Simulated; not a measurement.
# Mn2Se2, a composed functional: a self-consistent calculation at fixed positions

Program: an electronic-structure code (development build), plane waves with its own PAW datasets. The cell is strained, with displaced atoms. It was generated, and needn't be a real material.

## Input

Lengths are in Å, energies in eV and positions fractional. Keys for the starting density, mixing and convergence are left out.

```yaml
crystal:
  lattice:
    - [-2.88961, 5.811329, 2.786467]
    - [2.792665, -0.027003, 2.743528]
    - [2.717195, 2.795224, 0.048467]
  atoms:
    - { symbol: Mn, position: [0.024973, 0.961266, 0.980343], spin: 4.5 }
    - { symbol: Mn, position: [0.460467, 0.392191, 0.070565], spin: -4.5 }
    - { symbol: Se, position: [0.196973, 0.718006, 0.544349] }
    - { symbol: Se, position: [0.721471, 0.283709, 0.435415] }
kpoints:
  mp_grid: { grid: [2, 3, 4], shift: [0, 0, 0] }
magnetization:
  spin_polarized: true
scf:
  occupations: { method: fermi_dirac }
hamiltonian:
  pseudopotentials: { kind: paw }
  xc: { preset: r2scan0, exx: 0.052 }
basis:
  ecutwfc: 500
```

## Result

The hybrid ran on the mesh above. Its free energy and density were then corrected to a 3×5×6 mesh, by adding the change that an r2SCAN run showed between the two meshes.

- Free energy: -18766.4879 eV per cell, -4691.6220 eV per atom (its zero depends on the PAW datasets)
- Valence electrons: 62
- k-points at the start of the run: 14
- Spin: collinear
- Total spin moment of the cell: about 0.0 μB

Electrons near each atom are the smooth valence density's integral over a sphere (radii in Å: Mn 1.40, Se 1.40). The spheres may overlap, only waves up to 11 Å⁻¹ are summed, and the values aren't ionic charges. The spin moments are the program's own, from other spheres that don't overlap.

| Atom | Electrons | Spin moment, μB |
|---|---|---|
| Mn 1 | 13.96 | 4.21 |
| Mn 2 | 13.78 | -4.36 |
| Se 3 | 15.30 | 0.02 |
| Se 4 | 15.06 | -0.01 |

Long-wave Fourier components of the smooth valence density, as its integral over the cell times exp(-iG·r), in electrons:

| h k l | d, Å | Re | Im |
|---|---|---|---|
| 1 0 0 | 6.560 | 2.41 | -4.77 |
| 1 0 1 | 3.352 | 6.06 | 3.72 |
| 0 1 1 | 3.330 | -3.58 | 1.20 |
| 0 1 0 | 3.310 | -2.65 | -4.15 |
| 2 0 0 | 3.280 | -0.17 | -9.47 |
| 1 -1 0 | 3.248 | -2.35 | -14.7 |
| 1 1 1 | 3.209 | -1.79 | 0.15 |
| 0 0 1 | 3.135 | -1.15 | -4.60 |
| 2 0 1 | 2.854 | 37.2 | 9.88 |
| 1 -1 -1 | 2.777 | 38.2 | -0.82 |
| 1 1 0 | 2.729 | 34.5 | 13.5 |
| 2 -1 0 | 2.628 | -0.40 | -2.77 |
| 2 1 1 | 2.577 | 2.10 | -5.92 |
| 1 0 -1 | 2.492 | -5.87 | -9.87 |

This state isn't known to be the ground state.
